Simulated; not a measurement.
# Yb2S4Li2, r2SCAN: a self-consistent calculation at fixed positions

Program: an electronic-structure code (development build), plane waves with its own PAW datasets. The cell is a known structure type with other elements put in, at an estimated volume. It was generated, and needn't be a real material.

## Input

Lengths are in Å, energies in eV and positions fractional. Keys for the starting density, mixing and convergence are left out.

```yaml
crystal:
  lattice:
    - [1.83240549, 3.17381858, 6.55608277]
    - [-1.83240549, 3.17381858, 0.0]
    - [1.83240549, 3.17381858, -6.55608277]
  atoms:
    - { symbol: Yb, position: [0.0, 0.0, 0.0], spin: 1.0 }
    - { symbol: Yb, position: [0.5, 0.0, 0.5], spin: -1.0 }
    - { symbol: S, position: [0.285665, 0.33334, 0.047665] }
    - { symbol: S, position: [0.785665, 0.33334, 0.547665] }
    - { symbol: S, position: [0.214335, 0.66666, 0.452335] }
    - { symbol: S, position: [0.714335, 0.66666, 0.952335] }
    - { symbol: Li, position: [0.25, 0.0, 0.75] }
    - { symbol: Li, position: [0.75, 0.0, 0.25] }
kpoints:
  mp_grid: { grid: [3, 6, 3], shift: [0.0, 0.0, 0.0] }
magnetization:
  spin_polarized: true
scf:
  occupations: { method: gaussian, width: 0.0671 }
hamiltonian:
  pseudopotentials: { kind: paw }
  xc: r2scan
basis:
  ecutwfc: 500
```

## Result

- Free energy: -31659.6519 eV per cell, -3957.4565 eV per atom (its zero depends on the PAW datasets)
- Energy extrapolated to zero smearing: -31659.6472 eV per cell
- Valence electrons: 78
- k-points at the start of the run: 28
- Spin: collinear
- Total spin moment of the cell: about 0.0 μB

Electrons near each atom are the smooth valence density's integral over a sphere (radii in Å: Yb 1.40, S 1.32, Li 1.40). The spheres may overlap, only waves up to 11 Å⁻¹ are summed, and the values aren't ionic charges. The spin moments are the program's own, from other spheres that don't overlap.

| Atom | Electrons | Spin moment, μB |
|---|---|---|
| Yb 1 | 22.11 | 0.76 |
| Yb 2 | 22.11 | -0.76 |
| S 3 | 5.48 | 0.01 |
| S 4 | 5.48 | -0.01 |
| S 5 | 5.48 | -0.01 |
| S 6 | 5.48 | 0.01 |
| Li 7 | 2.54 | 0.00 |
| Li 8 | 2.54 | 0.00 |

Long-wave Fourier components of the smooth valence density, as the integral over the cell of the density times exp(-iG·r), in electrons:

| h k l | d, Å | Re | Im |
|---|---|---|---|
| 1 0 -1 | 6.556 | 39.7 | 0.00 |
| 2 0 -2 | 3.278 | 25.8 | 0.00 |
| 1 0 1 | 3.174 | 31.6 | 0.00 |
| 0 1 0 | 3.174 | 31.6 | 0.00 |
| 1 1 1 | 3.174 | 31.6 | 0.00 |
| 0 0 2 | 2.857 | 36.2 | 0.00 |
| 2 0 0 | 2.857 | 19.2 | 0.00 |
| 0 1 2 | 2.857 | 19.3 | 0.00 |
| 1 1 -1 | 2.857 | 19.3 | 0.00 |
| 1 -1 -1 | 2.857 | 36.2 | 0.00 |
| 2 1 0 | 2.857 | 36.2 | 0.00 |
| 1 0 -3 | 2.280 | 33.6 | 0.00 |
| 3 0 -1 | 2.280 | 31.7 | 0.00 |
| 2 1 -2 | 2.280 | 31.7 | 0.00 |

This state isn't known to be the ground state.
